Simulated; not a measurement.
# Si2Ti4O8, PBE +U: a self-consistent calculation at fixed positions

Program: an electronic-structure code (development build), plane waves with its own PAW datasets. The cell is a known structure type with other elements put in, at an estimated volume. It was generated, and needn't be a real material.

## Input

Lengths are in Å, energies in eV and positions fractional. Keys for the starting density, mixing and convergence are left out.

```yaml
crystal:
  lattice:
    - [0.0, 5.72716876, 0.0]
    - [4.97777264, -2.86358438, 0.0]
    - [0.0, 0.0, -4.48644771]
  atoms:
    - { symbol: Si, position: [0.3309, 0.6618, 0.1462] }
    - { symbol: Si, position: [0.6691, 0.3382, 0.8538] }
    - { symbol: Ti, position: [0.0, 0.0, 0.5], spin: 1.0 }
    - { symbol: Ti, position: [0.5, 0.0, 0.5], spin: 1.0 }
    - { symbol: Ti, position: [0.5, 0.5, 0.5], spin: -1.0 }
    - { symbol: Ti, position: [0.0, 0.5, 0.5], spin: -1.0 }
    - { symbol: O, position: [0.8292, 0.6584, 0.7781] }
    - { symbol: O, position: [0.1708, 0.3416, 0.2219] }
    - { symbol: O, position: [0.3337, 0.6674, 0.7837] }
    - { symbol: O, position: [0.6663, 0.3326, 0.2163] }
    - { symbol: O, position: [0.347, 0.1728, 0.7804] }
    - { symbol: O, position: [0.1742, 0.8272, 0.2196] }
    - { symbol: O, position: [0.653, 0.8272, 0.2196] }
    - { symbol: O, position: [0.8258, 0.1728, 0.7804] }
kpoints:
  mp_grid: { grid: [4, 4, 4], shift: [0.0, 0.0, 0.0] }
magnetization:
  spin_polarized: true
scf:
  occupations: { method: fermi_dirac }
hamiltonian:
  pseudopotentials: { kind: paw }
  xc: pbe
  hubbard:
    projectors: all-electron-ortho-atomic
    sites: [{ species: Ti, l: d, u_eff: 1.97 }]
basis:
  ecutwfc: 420
```

## Result

- Free energy: -15810.2671 eV per cell, -1129.3048 eV per atom (its zero depends on the PAW datasets)
- Energy extrapolated to zero smearing: -15810.2301 eV per cell
- Valence electrons: 104
- k-points at the start of the run: 24
- Spin: collinear
- Total spin moment of the cell: about -1.9 μB

Electrons near each atom are the smooth valence density's integral over a sphere (radii in Å: Si 1.40, Ti 1.40, O 0.95). The spheres may overlap, only waves up to 11 Å⁻¹ are summed, and the values aren't ionic charges. The spin moments are the program's own, from other spheres that don't overlap.

| Atom | Electrons | Spin moment, μB |
|---|---|---|
| Si 1 | 7.95 | -0.01 |
| Si 2 | 7.95 | -0.01 |
| Ti 3 | 11.32 | 0.93 |
| Ti 4 | 12.09 | -0.74 |
| Ti 5 | 12.11 | -0.66 |
| Ti 6 | 12.11 | -0.66 |
| O 7 | 5.91 | -0.03 |
| O 8 | 5.91 | -0.03 |
| O 9 | 5.94 | 0.01 |
| O 10 | 5.94 | 0.01 |
| O 11 | 5.91 | -0.02 |
| O 12 | 5.91 | -0.02 |
| O 13 | 5.91 | -0.02 |
| O 14 | 5.91 | -0.02 |

Long-wave Fourier components of the smooth valence density, as its integral over the cell times exp(-iG·r), in electrons:

| h k l | d, Å | Re | Im |
|---|---|---|---|
| 0 1 0 | 4.978 | -3.72 | 0.00 |
| 1 0 0 | 4.964 | -3.86 | 0.00 |
| 1 -1 0 | 4.964 | -3.86 | 0.00 |
| 0 0 1 | 4.486 | -26.6 | 0.00 |
| 0 1 1 | 3.333 | 1.68 | 0.00 |
| 0 1 -1 | 3.333 | -3.38 | 0.00 |
| 1 0 1 | 3.329 | -3.82 | 0.00 |
| 1 0 -1 | 3.329 | 1.80 | 0.00 |
| 1 -1 1 | 3.329 | 1.80 | 0.00 |
| 1 -1 -1 | 3.329 | -3.82 | 0.00 |
| 1 1 0 | 2.871 | 1.90 | 0.00 |
| 1 -2 0 | 2.871 | 1.90 | 0.00 |
| 2 -1 0 | 2.864 | 1.94 | 0.00 |
| 0 2 0 | 2.489 | 8.46 | 0.00 |

This state isn't known to be the ground state.
